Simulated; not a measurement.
# Zn2Cl6, PBEsol: a self-consistent calculation at fixed positions

Program: an electronic-structure code (development build), plane waves with its own PAW datasets. The cell is a known structure type with other elements put in, at an estimated volume. It was generated, and needn't be a real material.

## Input

Lengths are in Å, energies in eV and positions fractional. Keys for the starting density, mixing and convergence are left out.

```yaml
crystal:
  lattice:
    - [3.512453, 6.083745, 0.0]
    - [-3.512453, 6.083745, 0.0]
    - [0.0, 0.0, 3.986714]
  atoms:
    - { symbol: Zn, position: [0.3333, 0.3334, 0.25] }
    - { symbol: Zn, position: [0.6666, 0.6667, 0.75] }
    - { symbol: Cl, position: [0.3882, 0.9136, 0.25] }
    - { symbol: Cl, position: [0.0864, 0.3018, 0.75] }
    - { symbol: Cl, position: [0.6982, 0.3882, 0.25] }
    - { symbol: Cl, position: [0.6118, 0.0864, 0.75] }
    - { symbol: Cl, position: [0.9136, 0.6982, 0.25] }
    - { symbol: Cl, position: [0.3018, 0.6118, 0.75] }
kpoints:
  mp_grid: { grid: [3, 3, 5], shift: [0.0, 0.0, 0.0] }
magnetization:
  spin_polarized: false
scf:
  occupations: { method: cold, width: 0.246 }
  lower_state_search: "off"
hamiltonian:
  pseudopotentials: { kind: paw }
  xc: pbesol
basis:
  ecutwfc: 420
```

## Result

- Free energy: -12928.7393 eV per cell, -1616.0924 eV per atom (its zero depends on the PAW datasets)
- Energy extrapolated to zero smearing: -12928.7406 eV per cell
- Valence electrons: 66
- k-points at the start of the run: 15
- Spin: not polarised

Electrons near each atom are the smooth valence density's integral over a sphere (radii in Å: Zn 1.40, Cl 1.28). The spheres may overlap, only waves up to 11 Å⁻¹ are summed, and the values aren't ionic charges.

| Atom | Electrons |
|---|---|
| Zn 1 | 10.75 |
| Zn 2 | 10.75 |
| Cl 3 | 6.05 |
| Cl 4 | 6.05 |
| Cl 5 | 6.05 |
| Cl 6 | 6.05 |
| Cl 7 | 6.05 |
| Cl 8 | 6.05 |

Long-wave Fourier components of the smooth valence density, as its integral over the cell times exp(-iG·r), in electrons:

| h k l | d, Å | Re | Im |
|---|---|---|---|
| 0 1 0 | 6.084 | -13.3 | 0.00 |
| 1 0 0 | 6.084 | -13.3 | 0.00 |
| 1 1 0 | 6.084 | -13.3 | 0.00 |
| 1 -1 0 | 3.513 | 8.44 | 0.01 |
| 1 2 0 | 3.513 | 8.44 | -0.01 |
| 2 1 0 | 3.513 | 8.44 | 0.01 |
| 0 1 1 | 3.334 | -8.65 | 0.00 |
| 0 1 -1 | 3.334 | 8.65 | 0.00 |
| 1 0 1 | 3.334 | -8.65 | 0.00 |
| 1 0 -1 | 3.334 | 8.65 | 0.00 |
| 1 1 1 | 3.334 | 8.66 | 0.00 |
| 1 1 -1 | 3.334 | -8.66 | 0.00 |
| 0 2 0 | 3.042 | -9.43 | 0.01 |
| 2 0 0 | 3.042 | -9.43 | -0.01 |

This state isn't known to be the ground state.
